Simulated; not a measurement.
# As4Sn2Zn2, r2SCAN: a self-consistent calculation at fixed positions

Program: an electronic-structure code (development build), plane waves with its own PAW datasets. The cell is a known structure type with other elements put in, then strained and with its atoms displaced. It was generated, and needn't be a real material.

## Input

Lengths are in Å, energies in eV and positions fractional. Keys for the starting density, mixing and convergence are left out.

```yaml
crystal:
  lattice:
    - [0.117658, 5.961668, -0.071989]
    - [5.979909, 0.117658, -0.066338]
    - [3.11401, 3.110446, -5.896243]
  atoms:
    - { symbol: As, position: [0.349284, 0.374225, 0.774781] }
    - { symbol: As, position: [0.623795, 0.11957, 0.261718] }
    - { symbol: As, position: [0.870728, 0.826346, 0.771732] }
    - { symbol: As, position: [0.165925, 0.638605, 0.245636] }
    - { symbol: Sn, position: [0.472395, 0.484321, 0.002864] }
    - { symbol: Sn, position: [0.269862, 0.727165, 0.532899] }
    - { symbol: Zn, position: [0.019582, 0.981327, 0.986129] }
    - { symbol: Zn, position: [0.703659, 0.265881, 0.495237] }
kpoints:
  mp_grid: { grid: [4, 4, 3], shift: [0.5, 0.0, 0.0] }
magnetization:
  spin_polarized: false
scf:
  occupations: { method: fermi_dirac, width: 0.0285 }
  lower_state_search: "off"
hamiltonian:
  pseudopotentials: { kind: paw }
  xc: r2scan
basis:
  ecutwfc: 500
```

## Result

- Free energy: -38186.6981 eV per cell, -4773.3373 eV per atom (its zero depends on the PAW datasets)
- Energy extrapolated to zero smearing: -38186.6981 eV per cell
- Valence electrons: 112
- k-points at the start of the run: 24
- Spin: not polarised

Electrons near each atom are the smooth valence density's integral over a sphere (radii in Å: As 1.40, Sn 1.40, Zn 1.40). The spheres may overlap, only waves up to 11 Å⁻¹ are summed, and the values aren't ionic charges.

| Atom | Electrons |
|---|---|
| As 1 | 14.49 |
| As 2 | 14.14 |
| As 3 | 14.18 |
| As 4 | 14.17 |
| Sn 5 | 12.47 |
| Sn 6 | 12.52 |
| Zn 7 | 11.12 |
| Zn 8 | 11.04 |

Long-wave Fourier components of the smooth valence density, as the integral over the cell of the density times exp(-iG·r), in electrons:

| h k l | d, Å | Re | Im |
|---|---|---|---|
| 0 0 1 | 5.825 | 3.46 | 2.50 |
| 0 1 1 | 5.364 | -3.81 | -2.78 |
| 1 0 1 | 5.355 | 6.03 | 1.40 |
| 0 1 0 | 5.271 | -5.51 | 4.28 |
| 1 0 0 | 5.254 | -6.44 | -7.59 |
| 1 1 1 | 4.303 | -0.34 | -3.49 |
| 1 -1 0 | 4.139 | 0.35 | -1.64 |
| 1 1 2 | 3.516 | 29.9 | -41.5 |
| 1 1 0 | 3.409 | 33.2 | 46.5 |
| 1 -1 1 | 3.376 | 40.8 | 41.1 |
| 1 -1 -1 | 3.372 | 34.7 | -42.0 |
| 1 0 2 | 3.289 | -7.31 | 1.31 |
| 0 1 2 | 3.289 | 4.66 | -0.70 |
| 0 1 -1 | 3.224 | 4.00 | 4.23 |

This state isn't known to be the ground state.
